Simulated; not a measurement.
# CoCl2P2H4, PBE: a self-consistent calculation at fixed positions

Program: an electronic-structure code (development build), plane waves with its own PAW datasets. The cell is a known structure type with other elements put in, at an estimated volume. It was generated, and needn't be a real material.

## Input

Lengths are in Å, energies in eV and positions fractional. Keys for the starting density, mixing and convergence are left out.

```yaml
crystal:
  lattice:
    - [3.926357, 4.613789, 0.0]
    - [3.926357, -4.613789, 0.0]
    - [0.50785, 0.0, -3.816284]
  atoms:
    - { symbol: Co, position: [0.0, 0.0, 0.0] }
    - { symbol: Cl, position: [0.2373, 0.2373, 0.4418] }
    - { symbol: Cl, position: [0.7627, 0.7627, 0.5582] }
    - { symbol: P, position: [0.2378, 0.7622, 0.0] }
    - { symbol: P, position: [0.7622, 0.2378, 0.0] }
    - { symbol: H, position: [0.376155, 0.759709, 0.818848] }
    - { symbol: H, position: [0.240291, 0.623845, 0.181152] }
    - { symbol: H, position: [0.623845, 0.240291, 0.181152] }
    - { symbol: H, position: [0.759709, 0.376155, 0.818848] }
kpoints:
  mp_grid: { grid: [3, 3, 5], shift: [0.0, 0.0, 0.0] }
magnetization:
  spin_polarized: false
scf:
  occupations: { method: methfessel_paxton, width: 0.1181 }
  lower_state_search: "off"
hamiltonian:
  pseudopotentials: { kind: paw }
  xc: pbe
basis:
  ecutwfc: 420
```

## Result

- Free energy: -8847.6247 eV per cell, -983.0694 eV per atom (its zero depends on the PAW datasets)
- Energy extrapolated to zero smearing: -8847.6206 eV per cell
- Valence electrons: 45
- k-points at the start of the run: 16
- Spin: not polarised

Electrons near each atom are the smooth valence density's integral over a sphere (radii in Å: Co 1.39, Cl 1.28, P 1.39, H 0.66). The spheres may overlap, only waves up to 11 Å⁻¹ are summed, and the values aren't ionic charges.

| Atom | Electrons |
|---|---|
| Co 1 | 16.48 |
| Cl 2 | 6.09 |
| Cl 3 | 6.09 |
| P 4 | 5.57 |
| P 5 | 5.57 |
| H 6 | 1.10 |
| H 7 | 1.10 |
| H 8 | 1.10 |
| H 9 | 1.10 |

Long-wave Fourier components of the smooth valence density, as its integral over the cell times exp(-iG·r), in electrons:

| h k l | d, Å | Re | Im |
|---|---|---|---|
| 1 0 0 | 5.950 | 15.9 | 0.00 |
| 0 1 0 | 5.950 | 15.9 | 0.00 |
| 1 -1 0 | 4.614 | 16.3 | 0.00 |
| 1 1 0 | 3.892 | 12.2 | 0.00 |
| 0 0 1 | 3.816 | 11.9 | 0.00 |
| 1 0 1 | 3.370 | 9.28 | 0.00 |
| 0 1 1 | 3.370 | 9.28 | 0.00 |
| 0 1 -1 | 3.075 | 15.1 | 0.00 |
| 1 0 -1 | 3.075 | 15.1 | 0.00 |
| 2 0 0 | 2.975 | 0.84 | 0.00 |
| 0 2 0 | 2.975 | 0.84 | 0.00 |
| 1 -1 1 | 2.941 | 1.79 | 0.00 |
| 1 -1 -1 | 2.941 | 1.79 | 0.00 |
| 1 1 1 | 2.925 | 24.3 | 0.00 |

This state isn't known to be the ground state.
